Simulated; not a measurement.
# Fe4Ti4O12, PBE +U: a self-consistent calculation at fixed positions

Program: an electronic-structure code (development build), plane waves with its own PAW datasets. The cell matches entry 9000908 of the Crystallography Open Database, at 0.982 times its volume per atom.

## Input

Lengths are in Å, energies in eV and positions fractional. Keys for the starting density, mixing and convergence are left out.

```yaml
crystal:
  lattice:
    - [0.0, 2.93718396, 9.38083876]
    - [-2.54367089, -1.46858204, 9.38083876]
    - [2.54367089, -1.46858204, 9.38083876]
  atoms:
    - { symbol: Fe, position: [0.17825, 0.17825, 0.17825], spin: 4.0 }
    - { symbol: Fe, position: [0.67825, 0.67825, 0.67825], spin: -4.0 }
    - { symbol: Fe, position: [0.32175, 0.32175, 0.32175], spin: 4.0 }
    - { symbol: Fe, position: [0.82175, 0.82175, 0.82175], spin: -4.0 }
    - { symbol: Ti, position: [0.07348, 0.07348, 0.07348], spin: 1.0 }
    - { symbol: Ti, position: [0.57348, 0.57348, 0.57348], spin: -1.0 }
    - { symbol: Ti, position: [0.42652, 0.42652, 0.42652], spin: 1.0 }
    - { symbol: Ti, position: [0.92652, 0.92652, 0.92652], spin: -1.0 }
    - { symbol: O, position: [0.146775, 0.803755, 0.416655] }
    - { symbol: O, position: [0.646775, 0.303755, 0.916655] }
    - { symbol: O, position: [0.416655, 0.146775, 0.803755] }
    - { symbol: O, position: [0.916655, 0.646775, 0.303755] }
    - { symbol: O, position: [0.303755, 0.916655, 0.646775] }
    - { symbol: O, position: [0.803755, 0.416655, 0.146775] }
    - { symbol: O, position: [0.353225, 0.696245, 0.083345] }
    - { symbol: O, position: [0.853225, 0.196245, 0.583345] }
    - { symbol: O, position: [0.083345, 0.353225, 0.696245] }
    - { symbol: O, position: [0.583345, 0.853225, 0.196245] }
    - { symbol: O, position: [0.196245, 0.583345, 0.853225] }
    - { symbol: O, position: [0.696245, 0.083345, 0.353225] }
kpoints:
  mp_grid: { grid: [4, 4, 4], shift: [0.0, 0.0, 0.0] }
magnetization:
  spin_polarized: true
scf:
  occupations: { method: fermi_dirac, width: 0.013 }
hamiltonian:
  pseudopotentials: { kind: paw }
  xc: pbe
  hubbard:
    projectors: all-electron-ortho-atomic
    sites:
      - { species: Fe, l: d, u_eff: 6.42 }
      - { species: Ti, l: d, u_eff: 5.41 }
basis:
  ecutwfc: 420
```

## Result

- Free energy: -34720.2055 eV per cell, -1736.0103 eV per atom (its zero depends on the PAW datasets)
- Energy extrapolated to zero smearing: -34720.2055 eV per cell
- Valence electrons: 184
- k-points at the start of the run: 36 (the crystal's symmetry wasn't imposed)
- Spin: collinear
- Total spin moment of the cell: about 0.0 μB

Electrons near each atom are the smooth valence density's integral over a sphere (radii in Å: Fe 1.40, Ti 1.40, O 0.95). The spheres may overlap, only waves up to 11 Å⁻¹ are summed, and the values aren't ionic charges. The spin moments are the program's own, from other spheres that don't overlap.

| Atom | Electrons | Spin moment, μB |
|---|---|---|
| Fe 1 | 15.38 | 3.44 |
| Fe 2 | 15.38 | -3.44 |
| Fe 3 | 15.38 | 3.44 |
| Fe 4 | 15.38 | -3.44 |
| Ti 5 | 11.98 | -0.01 |
| Ti 6 | 11.98 | 0.01 |
| Ti 7 | 11.98 | -0.01 |
| Ti 8 | 11.98 | 0.01 |
| O 9 | 5.80 | 0.00 |
| O 10 | 5.80 | 0.00 |
| O 11 | 5.80 | 0.00 |
| O 12 | 5.80 | 0.00 |
| O 13 | 5.80 | 0.00 |
| O 14 | 5.80 | 0.00 |
| O 15 | 5.80 | 0.00 |
| O 16 | 5.80 | 0.00 |
| O 17 | 5.80 | 0.00 |
| O 18 | 5.80 | 0.00 |
| O 19 | 5.80 | 0.00 |
| O 20 | 5.80 | 0.00 |

Long-wave Fourier components of the smooth valence density, as its integral over the cell times exp(-iG·r), in electrons:

| h k l | d, Å | Re | Im |
|---|---|---|---|
| 2 2 2 | 4.690 | 8.21 | 0.00 |
| 1 1 0 | 4.205 | -6.68 | 0.00 |
| 1 0 1 | 4.205 | -6.73 | 0.00 |
| 0 1 1 | 4.205 | -6.67 | 0.00 |
| 2 1 1 | 3.734 | -26.7 | 0.00 |
| 1 2 1 | 3.734 | -26.6 | 0.00 |
| 1 1 2 | 3.734 | -26.7 | 0.00 |
| 3 3 2 | 2.749 | -56.2 | 0.00 |
| 3 2 3 | 2.749 | -56.7 | 0.00 |
| 2 3 3 | 2.749 | -56.4 | 0.00 |
| 0 1 -1 | 2.544 | 42.5 | 0.00 |
| 1 0 -1 | 2.544 | 42.4 | 0.00 |
| 1 -1 0 | 2.544 | 42.4 | 0.00 |
| 4 3 3 | 2.372 | 3.36 | 0.00 |

This state isn't known to be the ground state.
